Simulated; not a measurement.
# Be2, r2SCAN: a self-consistent calculation at fixed positions

Program: an electronic-structure code (development build), plane waves with its own PAW datasets. The cell is strained, with displaced atoms. It was generated, and needn't be a real material.

## Input

Lengths are in Å, energies in eV and positions fractional. Keys for the starting density, mixing and convergence are left out.

```yaml
crystal:
  lattice:
    - [2.285462, -0.008274, -8.3e-05]
    - [-1.149897, 1.979373, -0.00151]
    - [-0.000129, -0.00279, 3.542731]
  atoms:
    - { symbol: Be, position: [0.331554, 0.65377, 0.251535] }
    - { symbol: Be, position: [0.638629, 0.296068, 0.764328] }
kpoints:
  mp_grid: { grid: [9, 9, 5], shift: [0.5, 0.0, 0.0] }
magnetization:
  spin_polarized: false
scf:
  occupations: { method: fermi_dirac, width: 0.0383 }
  lower_state_search: "off"
hamiltonian:
  pseudopotentials: { kind: paw }
  xc: r2scan
basis:
  ecutwfc: 500
```

## Result

- Free energy: -186.6223 eV per cell, -93.3112 eV per atom (its zero depends on the PAW datasets)
- Energy extrapolated to zero smearing: -186.6215 eV per cell
- Valence electrons: 4
- k-points at the start of the run: 203
- Spin: not polarised

Electrons near each atom are the smooth valence density's integral over a sphere (radii in Å: Be 1.31). The spheres may overlap, only waves up to 11 Å⁻¹ are summed, and the values aren't ionic charges.

| Atom | Electrons |
|---|---|
| Be 1 | 2.38 |
| Be 2 | 2.38 |

Long-wave Fourier components of the smooth valence density, as its integral over the cell times exp(-iG·r), in electrons:

| h k l | d, Å | Re | Im |
|---|---|---|---|
| 0 0 1 | 3.543 | 0.08 | 0.00 |
| 1 -1 0 | 1.984 | -0.07 | 0.00 |
| 0 1 0 | 1.975 | -0.06 | -0.01 |
| 1 0 0 | 1.972 | -0.08 | -0.01 |
| 0 0 2 | 1.771 | 0.11 | -0.01 |
| 1 -1 1 | 1.732 | -0.10 | 0.01 |
| 1 -1 -1 | 1.731 | 0.10 | 0.00 |
| 0 1 -1 | 1.726 | 0.10 | 0.02 |
| 0 1 1 | 1.724 | -0.11 | -0.01 |
| 1 0 -1 | 1.724 | -0.10 | -0.01 |
| 1 0 1 | 1.722 | 0.09 | 0.00 |
| 1 -1 2 | 1.322 | -0.05 | 0.01 |
| 1 -1 -2 | 1.321 | -0.03 | 0.00 |
| 0 1 -2 | 1.320 | -0.03 | -0.01 |

This state isn't known to be the ground state.
